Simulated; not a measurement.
# Au3Sn, PBE: a self-consistent calculation at fixed positions

Program: an electronic-structure code (development build), plane waves with its own PAW datasets. The system is an isolated atom, molecule or cluster in a periodic box.

## Input

Lengths are in Å, energies in eV and positions fractional. Keys for the starting density, mixing and convergence are left out.

```yaml
crystal:
  lattice:
    - [13.041283, 0.0, 0.0]
    - [0.0, 13.041283, 0.0]
    - [0.0, 0.0, 13.041283]
  atoms:
    - { symbol: Au, position: [0.330834672, 0.402332314, 0.403196738] }
    - { symbol: Au, position: [0.669097675, 0.402332314, 0.403196738] }
    - { symbol: Sn, position: [0.5, 0.5, 0.5] }
    - { symbol: Au, position: [0.499966174, 0.695276783, 0.403196738] }
kpoints:
  mp_grid: { grid: [1, 1, 1], shift: [0.0, 0.0, 0.0] }
magnetization:
  spin_polarized: false
scf:
  occupations: { method: methfessel_paxton, width: 0.0144 }
  lower_state_search: "off"
hamiltonian:
  pseudopotentials: { kind: paw }
  xc: pbe
basis:
  ecutwfc: 420
```

## Result

- Free energy: -45466.5936 eV per cell, -11366.6484 eV per atom (its zero depends on the PAW datasets)
- Energy extrapolated to zero smearing: -45466.5926 eV per cell
- Valence electrons: 71
- k-points at the start of the run: 1
- Spin: not polarised

Electrons near each atom are the smooth valence density's integral over a sphere (radii in Å: Au 1.40, Sn 1.40). The spheres may overlap, only waves up to 11 Å⁻¹ are summed, and the values aren't ionic charges.

| Atom | Electrons |
|---|---|
| Au 1 | 17.64 |
| Au 2 | 17.64 |
| Sn 3 | 11.96 |
| Au 4 | 17.64 |

Long-wave Fourier components of the smooth valence density, as its integral over the cell times exp(-iG·r), in electrons:

| h k l | d, Å | Re | Im |
|---|---|---|---|
| 0 0 1 | 13.041 | -59.0 | -31.7 |
| 0 1 0 | 13.041 | -49.9 | -3.86 |
| 1 0 0 | 13.041 | -49.9 | -0.01 |
| 0 1 1 | 9.222 | 39.9 | 23.5 |
| 0 1 -1 | 9.222 | 44.2 | -17.3 |
| 1 0 1 | 9.222 | 42.1 | 20.4 |
| 1 0 -1 | 9.222 | 42.1 | -20.4 |
| 1 1 0 | 9.222 | 33.3 | -6.80 |
| 1 -1 0 | 9.222 | 33.3 | 6.81 |
| 1 1 1 | 7.529 | -32.5 | -6.01 |
| 1 1 -1 | 7.529 | -25.0 | 16.9 |
| 1 -1 1 | 7.529 | -25.0 | -16.9 |
| 1 -1 -1 | 7.529 | -32.5 | 6.00 |
| 0 0 2 | 6.521 | 30.0 | 48.0 |

This state isn't known to be the ground state.
